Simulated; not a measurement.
# B2LiRu, PBE: a self-consistent calculation at fixed positions

Program: an electronic-structure code (development build), plane waves with its own PAW datasets. The cell is a known structure type with other elements put in, then strained and with its atoms displaced. It was generated, and needn't be a real material.

## Input

Lengths are in Å, energies in eV and positions fractional. Keys for the starting density, mixing and convergence are left out.

```yaml
crystal:
  lattice:
    - [-0.059332, 2.611318, 2.562361]
    - [2.611255, 0.001643, 2.501386]
    - [2.632564, 2.571651, -0.019665]
  atoms:
    - { symbol: B, position: [0.247969, 0.30659, 0.255049] }
    - { symbol: B, position: [0.720984, 0.716349, 0.816655] }
    - { symbol: Li, position: [0.473141, 0.45153, 0.502125] }
    - { symbol: Ru, position: [0.988234, 0.986769, 0.955856] }
kpoints:
  mp_grid: { grid: [6, 6, 6], shift: [0.5, 0.5, 0.5] }
magnetization:
  spin_polarized: false
scf:
  occupations: { method: fermi_dirac }
  lower_state_search: "off"
hamiltonian:
  pseudopotentials: { kind: paw }
  xc: pbe
basis:
  ecutwfc: 420
```

## Result

- Free energy: -6393.6987 eV per cell, -1598.4247 eV per atom (its zero depends on the PAW datasets)
- Energy extrapolated to zero smearing: -6393.6726 eV per cell
- Valence electrons: 25
- k-points at the start of the run: 108
- Spin: not polarised

Electrons near each atom are the smooth valence density's integral over a sphere (radii in Å: B 1.15, Li 1.40, Ru 1.40). The spheres may overlap, only waves up to 11 Å⁻¹ are summed, and the values aren't ionic charges.

| Atom | Electrons |
|---|---|
| B 1 | 2.96 |
| B 2 | 2.94 |
| Li 3 | 4.24 |
| Ru 4 | 15.87 |

Long-wave Fourier components of the smooth valence density, as its integral over the cell times exp(-iG·r), in electrons:

| h k l | d, Å | Re | Im |
|---|---|---|---|
| 1 0 0 | 3.056 | 7.66 | 0.36 |
| 0 0 1 | 2.994 | 7.85 | 2.61 |
| 1 1 1 | 2.966 | 7.41 | 3.13 |
| 0 1 0 | 2.961 | 6.96 | 0.28 |
| 0 1 1 | 2.650 | 7.67 | 4.31 |
| 1 0 1 | 2.590 | 7.54 | 3.50 |
| 1 1 0 | 2.541 | 7.76 | 2.07 |
| 1 -1 0 | 1.866 | 7.01 | -0.11 |
| 1 0 -1 | 1.863 | 6.92 | -0.48 |
| 1 1 2 | 1.839 | 5.58 | 3.45 |
| 2 1 1 | 1.828 | 5.95 | 3.02 |
| 1 2 1 | 1.806 | 5.53 | 3.07 |
| 0 1 -1 | 1.800 | 6.35 | -0.35 |
| 1 -1 -1 | 1.611 | 2.24 | -0.99 |

This state isn't known to be the ground state.
